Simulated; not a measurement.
# Mg6Sb6, revPBE: a self-consistent calculation at fixed positions

Program: an electronic-structure code (development build), plane waves with its own PAW datasets. The cell is a known structure type with other elements put in, then strained and with its atoms displaced. It was generated, and needn't be a real material.

## Input

Lengths are in Å, energies in eV and positions fractional. Keys for the starting density, mixing and convergence are left out.

```yaml
crystal:
  lattice:
    - [3.900512, 0.002549, -0.001277]
    - [-1.948049, 3.376912, 0.001209]
    - [-0.006261, 0.003231, 19.085129]
  atoms:
    - { symbol: Mg, position: [0.991416, 0.976138, 0.996642] }
    - { symbol: Mg, position: [0.009472, 0.012171, 0.499724] }
    - { symbol: Mg, position: [0.332933, 0.643739, 0.165481] }
    - { symbol: Mg, position: [0.671999, 0.34893, 0.665045] }
    - { symbol: Mg, position: [0.326106, 0.660092, 0.831353] }
    - { symbol: Mg, position: [0.677308, 0.335963, 0.334824] }
    - { symbol: Sb, position: [0.99152, 0.012571, 0.126582] }
    - { symbol: Sb, position: [0.991392, 0.994675, 0.624507] }
    - { symbol: Sb, position: [0.323663, 0.664759, 0.292581] }
    - { symbol: Sb, position: [0.648301, 0.326547, 0.793985] }
    - { symbol: Sb, position: [0.331543, 0.648976, 0.953235] }
    - { symbol: Sb, position: [0.652562, 0.313642, 0.456371] }
kpoints:
  mp_grid: { grid: [5, 5, 1], shift: [0.0, 0.0, 0.0] }
magnetization:
  spin_polarized: false
scf:
  occupations: { method: fermi_dirac }
  lower_state_search: "off"
hamiltonian:
  pseudopotentials: { kind: paw }
  xc: revpbe
basis:
  ecutwfc: 420
```

## Result

- Free energy: -50482.1005 eV per cell, -4206.8417 eV per atom (its zero depends on the PAW datasets)
- Energy extrapolated to zero smearing: -50481.9740 eV per cell
- Valence electrons: 150
- k-points at the start of the run: 13
- Spin: not polarised

Electrons near each atom are the smooth valence density's integral over a sphere (radii in Å: Mg 1.40, Sb 1.40). The spheres may overlap, only waves up to 11 Å⁻¹ are summed, and the values aren't ionic charges.

| Atom | Electrons |
|---|---|
| Mg 1 | 9.72 |
| Mg 2 | 9.81 |
| Mg 3 | 9.84 |
| Mg 4 | 9.77 |
| Mg 5 | 9.94 |
| Mg 6 | 9.87 |
| Sb 7 | 13.56 |
| Sb 8 | 13.57 |
| Sb 9 | 13.53 |
| Sb 10 | 13.55 |
| Sb 11 | 13.56 |
| Sb 12 | 13.57 |

Long-wave Fourier components of the smooth valence density, as its integral over the cell times exp(-iG·r), in electrons:

| h k l | d, Å | Re | Im |
|---|---|---|---|
| 0 0 1 | 19.085 | -0.30 | 0.39 |
| 0 0 2 | 9.543 | -0.32 | 1.80 |
| 0 0 3 | 6.362 | -1.21 | 1.14 |
| 0 0 4 | 4.771 | -3.20 | 1.25 |
| 0 0 5 | 3.817 | 0.36 | 1.32 |
| 1 0 0 | 3.380 | -0.11 | -0.23 |
| 0 1 0 | 3.378 | -1.56 | -1.62 |
| 1 -1 0 | 3.376 | 1.74 | 1.38 |
| 1 0 -1 | 3.328 | 11.1 | -22.5 |
| 1 0 1 | 3.328 | -10.8 | -24.9 |
| 0 1 1 | 3.327 | 7.95 | 24.7 |
| 0 1 -1 | 3.326 | -12.2 | 24.8 |
| 1 -1 -1 | 3.325 | -11.3 | 23.8 |
| 1 -1 1 | 3.324 | 14.6 | 26.1 |

This state isn't known to be the ground state.
